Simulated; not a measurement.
# BaMg2Li2Si2, PBE: a self-consistent calculation at fixed positions

Program: an electronic-structure code (development build), plane waves with its own PAW datasets. The cell is strained, with displaced atoms. It was generated, and needn't be a real material.

## Input

Lengths are in Å, energies in eV and positions fractional. Keys for the starting density, mixing and convergence are left out.

```yaml
crystal:
  lattice:
    - [2.261801, 4.04722, -0.004912]
    - [-2.358421, 4.103004, 0.073267]
    - [-2.474512, 1.46112, 8.926638]
  atoms:
    - { symbol: Ba, position: [0.077123, 0.998743, 0.992563] }
    - { symbol: Mg, position: [0.916806, 0.231671, 0.595829] }
    - { symbol: Mg, position: [0.24708, 0.677447, 0.390486] }
    - { symbol: Li, position: [0.450814, 0.186003, 0.25034] }
    - { symbol: Li, position: [0.624762, 0.844391, 0.716167] }
    - { symbol: Si, position: [0.734895, 0.505782, 0.283406] }
    - { symbol: Si, position: [0.236558, 0.496986, 0.734937] }
kpoints:
  mp_grid: { grid: [5, 5, 2], shift: [0.0, 0.0, 0.5] }
magnetization:
  spin_polarized: false
scf:
  occupations: { method: fermi_dirac }
  lower_state_search: "off"
hamiltonian:
  pseudopotentials: { kind: paw }
  xc: pbe
basis:
  ecutwfc: 420
```

## Result

- Free energy: -11479.2989 eV per cell, -1639.8998 eV per atom (its zero depends on the PAW datasets)
- Energy extrapolated to zero smearing: -11479.2838 eV per cell
- Valence electrons: 44
- k-points at the start of the run: 25
- Spin: not polarised

Electrons near each atom are the smooth valence density's integral over a sphere (radii in Å: Ba 1.40, Mg 1.40, Li 1.40, Si 1.40). The spheres may overlap, only waves up to 11 Å⁻¹ are summed, and the values aren't ionic charges.

| Atom | Electrons |
|---|---|
| Ba 1 | 7.37 |
| Mg 2 | 8.88 |
| Mg 3 | 9.00 |
| Li 4 | 2.72 |
| Li 5 | 2.78 |
| Si 6 | 3.25 |
| Si 7 | 3.13 |

Long-wave Fourier components of the smooth valence density, as its integral over the cell times exp(-iG·r), in electrons:

| h k l | d, Å | Re | Im |
|---|---|---|---|
| 0 0 1 | 8.871 | -8.18 | -0.24 |
| 0 0 2 | 4.436 | 1.27 | 0.56 |
| 0 1 1 | 4.034 | 13.0 | 3.95 |
| 1 1 0 | 4.017 | 12.9 | -3.96 |
| 1 0 0 | 3.922 | 7.90 | -5.38 |
| 1 1 1 | 3.913 | -0.38 | -2.16 |
| 0 1 0 | 3.842 | 0.49 | -0.86 |
| 1 0 -1 | 3.833 | 4.35 | -4.98 |
| 0 1 2 | 3.524 | -7.53 | -5.58 |
| 1 1 -1 | 3.450 | -9.02 | 3.11 |
| 1 0 1 | 3.383 | -7.10 | 4.87 |
| 1 1 2 | 3.261 | 1.37 | -0.98 |
| 1 0 -2 | 3.218 | -1.71 | 2.59 |
| 0 1 -1 | 3.171 | 0.69 | -2.39 |

This state isn't known to be the ground state.
